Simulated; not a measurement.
# Cr12Se16, r2SCAN +U: a self-consistent calculation at fixed positions

Program: an electronic-structure code (development build), plane waves with its own PAW datasets. The cell is a slab in vacuum. It was generated, and needn't be a real material.

## Input

Lengths are in Å, energies in eV and positions fractional. Keys for the starting density, mixing and convergence are left out.

```yaml
crystal:
  lattice:
    - [6.158195, 0.0, 0.0]
    - [-2.908916, 6.363547, 0.0]
    - [0.0, 0.0, 23.745281]
  atoms:
    - { symbol: Cr, position: [0.009196, 0.098101, 0.081843] }
    - { symbol: Cr, position: [0.109503, 0.262575, 0.22839] }
    - { symbol: Cr, position: [0.134217, 0.383651, 0.373319] }
    - { symbol: Cr, position: [0.1749, 0.58521, 0.523154] }
    - { symbol: Cr, position: [0.778508, 0.589459, 0.115805] }
    - { symbol: Cr, position: [0.826901, 0.728474, 0.259471] }
    - { symbol: Cr, position: [0.899288, 0.926797, 0.417759] }
    - { symbol: Cr, position: [0.945005, 0.087019, 0.568883] }
    - { symbol: Cr, position: [0.286873, 0.563953, 0.035379] }
    - { symbol: Cr, position: [0.355331, 0.707895, 0.178987] }
    - { symbol: Cr, position: [0.38659, 0.878745, 0.339176] }
    - { symbol: Cr, position: [0.468214, 0.056731, 0.480629] }
    - { symbol: Se, position: [0.066147, 0.436616, 0.135845] }
    - { symbol: Se, position: [0.127303, 0.582127, 0.274253] }
    - { symbol: Se, position: [0.17414, 0.715676, 0.439781] }
    - { symbol: Se, position: [0.243919, 0.926505, 0.583822] }
    - { symbol: Se, position: [0.031905, 0.747355, 0.020349] }
    - { symbol: Se, position: [0.095232, 0.92525, 0.168595] }
    - { symbol: Se, position: [0.148038, 0.074034, 0.31606] }
    - { symbol: Se, position: [0.196115, 0.233914, 0.47065] }
    - { symbol: Se, position: [0.461281, 0.295509, 0.058925] }
    - { symbol: Se, position: [0.535629, 0.4778, 0.213972] }
    - { symbol: Se, position: [0.572821, 0.648835, 0.35737] }
    - { symbol: Se, position: [0.644266, 0.772358, 0.496573] }
    - { symbol: Se, position: [0.606558, 0.873306, 0.099747] }
    - { symbol: Se, position: [0.640709, 0.027109, 0.241736] }
    - { symbol: Se, position: [0.704386, 0.134317, 0.393984] }
    - { symbol: Se, position: [0.782527, 0.328924, 0.544241] }
kpoints:
  mp_grid: { grid: [3, 3, 1], shift: [0.0, 0.5, 0.0] }
magnetization:
  spin_polarized: false
scf:
  occupations: { method: fermi_dirac }
  lower_state_search: "off"
hamiltonian:
  pseudopotentials: { kind: paw }
  xc: r2scan
  hubbard:
    projectors: all-electron-ortho-atomic
    sites: [{ species: Cr, l: d, u: 2.33, j: 0.45 }]
basis:
  ecutwfc: 500
```

## Result

- Free energy: -128210.6167 eV per cell, -4578.9506 eV per atom (its zero depends on the PAW datasets)
- Energy extrapolated to zero smearing: -128210.2874 eV per cell
- Valence electrons: 424
- k-points at the start of the run: 5
- Spin: not polarised

Electrons near each atom are the smooth valence density's integral over a sphere (radii in Å: Cr 1.40, Se 1.40). The spheres may overlap, only waves up to 11 Å⁻¹ are summed, and the values aren't ionic charges.

| Atom | Electrons |
|---|---|
| Cr 1 | 13.09 |
| Cr 2 | 13.25 |
| Cr 3 | 13.07 |
| Cr 4 | 13.32 |
| Cr 5 | 13.09 |
| Cr 6 | 13.28 |
| Cr 7 | 13.38 |
| Cr 8 | 12.93 |
| Cr 9 | 12.92 |
| Cr 10 | 13.53 |
| Cr 11 | 13.34 |
| Cr 12 | 13.25 |
| Se 13 | 15.34 |
| Se 14 | 15.24 |
| Se 15 | 15.31 |
| Se 16 | 14.97 |
| Se 17 | 14.98 |
| Se 18 | 15.10 |
| Se 19 | 15.18 |
| Se 20 | 15.16 |
| Se 21 | 15.01 |
| Se 22 | 15.33 |
| Se 23 | 15.14 |
| Se 24 | 15.07 |
| Se 25 | 15.18 |
| Se 26 | 14.95 |
| Se 27 | 15.30 |
| Se 28 | 15.15 |

Eigenvalues of the Hubbard occupation matrices (for one spin):

- Cr 1 3d: 0.17 0.18 0.35 0.83 0.94
- Cr 2 3d: 0.21 0.24 0.29 0.85 0.92
- Cr 3 3d: 0.19 0.22 0.24 0.91 0.93
- Cr 4 3d: 0.20 0.27 0.35 0.75 0.91
- Cr 5 3d: 0.14 0.28 0.36 0.79 0.89
- Cr 6 3d: 0.17 0.24 0.40 0.72 0.94
- Cr 7 3d: 0.19 0.27 0.43 0.69 0.92
- Cr 8 3d: 0.10 0.14 0.33 0.86 0.97
- Cr 9 3d: 0.09 0.14 0.37 0.86 0.94
- Cr 10 3d: 0.22 0.34 0.41 0.66 0.90
- Cr 11 3d: 0.19 0.23 0.45 0.70 0.92
- Cr 12 3d: 0.16 0.28 0.35 0.82 0.88

Long-wave Fourier components of the smooth valence density, as its integral over the cell times exp(-iG·r), in electrons:

| h k l | d, Å | Re | Im |
|---|---|---|---|
| 0 0 1 | 23.745 | -66.7 | -205 |
| 0 0 2 | 11.873 | 50.3 | -41.7 |
| 0 0 3 | 7.915 | -44.5 | -26.8 |
| 0 1 0 | 6.364 | 18.0 | 34.5 |
| 0 1 1 | 6.147 | -17.0 | 17.4 |
| 0 1 -1 | 6.147 | -66.2 | 5.38 |
| 0 0 4 | 5.936 | 17.6 | -41.4 |
| 0 1 2 | 5.609 | 10.5 | 8.27 |
| 0 1 -2 | 5.609 | 11.4 | -17.8 |
| 1 0 0 | 5.601 | 31.1 | -39.7 |
| 1 -1 0 | 5.485 | 0.71 | 36.6 |
| 1 0 1 | 5.451 | -17.4 | -2.17 |
| 1 0 -1 | 5.451 | 12.4 | 9.11 |
| 1 -1 1 | 5.344 | 56.8 | -36.8 |

This state isn't known to be the ground state.
